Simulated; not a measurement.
# Dy2Sb4Ag2, PBE: a self-consistent calculation at fixed positions

Program: an electronic-structure code (development build), plane waves with its own PAW datasets. The cell matches entry 1509300 of the Crystallography Open Database, at 0.991 times its volume per atom.

## Input

Lengths are in Å, energies in eV and positions fractional. Keys for the starting density, mixing and convergence are left out.

```yaml
crystal:
  lattice:
    - [4.25227743, 0.0, 0.0]
    - [0.0, 4.25227743, 0.0]
    - [0.0, 0.0, 10.42184789]
  atoms:
    - { symbol: Dy, position: [0.25, 0.25, 0.2651], spin: 5.0 }
    - { symbol: Dy, position: [0.75, 0.75, 0.7349], spin: -5.0 }
    - { symbol: Sb, position: [0.25, 0.25, 0.8148] }
    - { symbol: Sb, position: [0.75, 0.75, 0.1852] }
    - { symbol: Ag, position: [0.75, 0.25, 0.0] }
    - { symbol: Ag, position: [0.25, 0.75, 0.0] }
    - { symbol: Sb, position: [0.75, 0.25, 0.5] }
    - { symbol: Sb, position: [0.25, 0.75, 0.5] }
kpoints:
  mp_grid: { grid: [4, 4, 2], shift: [0.5, 0.5, 0.0] }
magnetization:
  spin_polarized: true
scf:
  occupations: { method: fermi_dirac }
hamiltonian:
  pseudopotentials: { kind: paw }
  xc: pbe
basis:
  ecutwfc: 420
```

## Result

- Free energy: -62334.6596 eV per cell, -7791.8325 eV per atom (its zero depends on the PAW datasets)
- Energy extrapolated to zero smearing: -62334.4972 eV per cell
- Valence electrons: 138
- k-points at the start of the run: 16 (the crystal's symmetry wasn't imposed)
- Spin: collinear
- Total spin moment of the cell: about 0.0 μB

Electrons near each atom are the smooth valence density's integral over a sphere (radii in Å: Dy 1.40, Sb 1.40, Ag 1.40). The spheres may overlap, only waves up to 11 Å⁻¹ are summed, and the values aren't ionic charges. The spin moments are the program's own, from other spheres that don't overlap.

| Atom | Electrons | Spin moment, μB |
|---|---|---|
| Dy 1 | 17.83 | 4.67 |
| Dy 2 | 17.83 | -4.67 |
| Sb 3 | 13.25 | 0.00 |
| Sb 4 | 13.25 | 0.00 |
| Ag 5 | 18.10 | 0.00 |
| Ag 6 | 18.10 | 0.00 |
| Sb 7 | 13.17 | 0.01 |
| Sb 8 | 13.17 | -0.01 |

Long-wave Fourier components of the smooth valence density, as its integral over the cell times exp(-iG·r), in electrons:

| h k l | d, Å | Re | Im |
|---|---|---|---|
| 0 0 1 | 10.422 | 15.8 | 0.00 |
| 0 0 2 | 5.211 | 7.66 | 0.00 |
| 0 1 1 | 3.937 | -9.66 | 0.00 |
| 0 1 -1 | 3.937 | 9.66 | 0.00 |
| 1 0 1 | 3.937 | -9.66 | 0.00 |
| 1 0 -1 | 3.937 | 9.66 | 0.00 |
| 0 0 3 | 3.474 | -2.89 | 0.00 |
| 0 1 2 | 3.295 | 19.0 | 0.00 |
| 0 1 -2 | 3.295 | -19.0 | 0.00 |
| 1 0 2 | 3.295 | 19.0 | 0.00 |
| 1 0 -2 | 3.295 | -19.0 | 0.00 |
| 1 1 0 | 3.007 | 0.25 | 0.00 |
| 1 -1 0 | 3.007 | -0.25 | 0.00 |
| 1 1 1 | 2.889 | 2.86 | 0.00 |

This state isn't known to be the ground state. An open f shell has many self-consistent states, and a run often ends in a higher one.
